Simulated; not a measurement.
# O4CuPr2, PBE: a self-consistent calculation at fixed positions

Program: an electronic-structure code (development build), plane waves with its own PAW datasets. The cell is strained, with displaced atoms. It was generated, and needn't be a real material.

## Input

Lengths are in Å, energies in eV and positions fractional. Keys for the starting density, mixing and convergence are left out.

```yaml
crystal:
  lattice:
    - [0.03787, 3.930636, 0.037763]
    - [3.888986, 0.03787, -0.00337]
    - [1.968636, 1.925908, -6.021327]
  atoms:
    - { symbol: O, position: [0.483457, 0.982638, 0.027487] }
    - { symbol: O, position: [0.956636, 0.49885, 0.009196] }
    - { symbol: O, position: [0.724406, 0.20281, 0.486425] }
    - { symbol: O, position: [0.261884, 0.751913, 0.499118] }
    - { symbol: Cu, position: [0.986155, 0.969358, 0.007985] }
    - { symbol: Pr, position: [0.303113, 0.386946, 0.278269] }
    - { symbol: Pr, position: [0.619609, 0.673507, 0.724487] }
kpoints:
  mp_grid: { grid: [5, 5, 3], shift: [0.5, 0.5, 0.5] }
magnetization:
  spin_polarized: false
scf:
  occupations: { method: fermi_dirac }
  lower_state_search: "off"
hamiltonian:
  pseudopotentials: { kind: paw }
  xc: pbe
basis:
  ecutwfc: 420
```

## Result

- Free energy: -22770.8586 eV per cell, -3252.9798 eV per atom (its zero depends on the PAW datasets)
- Energy extrapolated to zero smearing: -22770.4822 eV per cell
- Valence electrons: 69
- k-points at the start of the run: 38
- Spin: not polarised

Electrons near each atom are the smooth valence density's integral over a sphere (radii in Å: O 0.95, Cu 1.40, Pr 1.40). The spheres may overlap, only waves up to 11 Å⁻¹ are summed, and the values aren't ionic charges.

| Atom | Electrons |
|---|---|
| O 1 | 5.69 |
| O 2 | 5.70 |
| O 3 | 5.69 |
| O 4 | 5.67 |
| Cu 5 | 19.27 |
| Pr 6 | 10.51 |
| Pr 7 | 10.53 |

Long-wave Fourier components of the smooth valence density, as its integral over the cell times exp(-iG·r), in electrons:

| h k l | d, Å | Re | Im |
|---|---|---|---|
| 0 0 1 | 6.038 | 14.0 | -2.67 |
| 1 0 0 | 3.758 | 6.61 | 0.20 |
| 1 0 1 | 3.716 | 6.82 | -0.33 |
| 0 1 1 | 3.703 | 4.14 | 3.71 |
| 0 1 0 | 3.699 | 8.10 | 5.46 |
| 0 0 2 | 3.019 | 21.6 | -2.49 |
| 1 0 -1 | 2.839 | 23.8 | 4.50 |
| 0 1 2 | 2.799 | 24.2 | -0.54 |
| 0 1 -1 | 2.794 | 21.2 | 2.61 |
| 1 1 1 | 2.791 | 7.14 | 0.61 |
| 1 0 2 | 2.785 | 20.1 | 3.04 |
| 1 -1 0 | 2.737 | 5.89 | 2.38 |
| 1 1 0 | 2.545 | 10.0 | 3.02 |
| 1 1 2 | 2.522 | 12.4 | 4.30 |

This state isn't known to be the ground state.
